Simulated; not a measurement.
# Sm2Cl4, PBEsol +U: a self-consistent calculation at fixed positions

Program: an electronic-structure code (development build), plane waves with its own PAW datasets. The cell is a known structure type with other elements put in, at an estimated volume. It was generated, and needn't be a real material.

## Input

Lengths are in Å, energies in eV and positions fractional. Keys for the starting density, mixing and convergence are left out.

```yaml
crystal:
  lattice:
    - [3.49172761, 3.49172761, 0.0]
    - [-3.49172761, 3.49172761, 0.0]
    - [0.0, 0.0, 6.98345522]
  atoms:
    - { symbol: Sm, position: [0.0, 0.0, 0.0], spin: 6.0 }
    - { symbol: Sm, position: [0.5, 0.5, 0.5], spin: 6.0 }
    - { symbol: Cl, position: [0.5, 0.0, 0.25] }
    - { symbol: Cl, position: [0.0, 0.5, 0.75] }
    - { symbol: Cl, position: [0.5, 0.0, 0.75] }
    - { symbol: Cl, position: [0.0, 0.5, 0.25] }
kpoints:
  mp_grid: { grid: [4, 4, 3], shift: [0.0, 0.0, 0.5] }
magnetization:
  spin_polarized: true
scf:
  occupations: { method: fermi_dirac, width: 0.0764 }
hamiltonian:
  pseudopotentials: { kind: paw }
  xc: pbesol
  hubbard:
    projectors: all-electron-ortho-atomic
    sites: [{ species: Sm, l: f, u_eff: 6.07 }]
basis:
  ecutwfc: 420
```

## Result

- Free energy: -20546.1965 eV per cell, -3424.3661 eV per atom (its zero depends on the PAW datasets)
- Energy extrapolated to zero smearing: -20546.1965 eV per cell
- Valence electrons: 60
- k-points at the start of the run: 12
- Spin: collinear
- Total spin moment of the cell: about 12.0 μB

Electrons near each atom are the smooth valence density's integral over a sphere (radii in Å: Sm 1.40, Cl 1.28). The spheres may overlap, only waves up to 11 Å⁻¹ are summed, and the values aren't ionic charges. The spin moments are the program's own, from other spheres that don't overlap.

| Atom | Electrons | Spin moment, μB |
|---|---|---|
| Sm 1 | 13.74 | 5.89 |
| Sm 2 | 13.74 | 5.89 |
| Cl 3 | 6.23 | -0.02 |
| Cl 4 | 6.23 | -0.02 |
| Cl 5 | 6.23 | -0.02 |
| Cl 6 | 6.23 | -0.02 |

Long-wave Fourier components of the smooth valence density, as the integral over the cell of the density times exp(-iG·r), in electrons:

| h k l | d, Å | Re | Im |
|---|---|---|---|
| 1 0 1 | 4.032 | 22.1 | 0.00 |
| 1 0 -1 | 4.032 | 22.1 | 0.00 |
| 0 1 1 | 4.032 | 22.1 | 0.00 |
| 0 1 -1 | 4.032 | 22.1 | 0.00 |
| 1 -1 0 | 3.492 | 3.01 | 0.00 |
| 0 0 2 | 3.492 | 3.01 | 0.00 |
| 1 1 0 | 3.492 | 3.01 | 0.00 |
| 2 0 0 | 2.469 | 24.5 | 0.00 |
| 0 2 0 | 2.469 | 24.5 | 0.00 |
| 1 1 2 | 2.469 | 24.5 | 0.00 |
| 1 1 -2 | 2.469 | 24.5 | 0.00 |
| 1 -1 2 | 2.469 | 24.5 | 0.00 |
| 1 -1 -2 | 2.469 | 24.5 | 0.00 |
| 2 -1 1 | 2.106 | 11.6 | 0.00 |

This state isn't known to be the ground state. An open f shell has many self-consistent states, and a run often ends in a higher one.
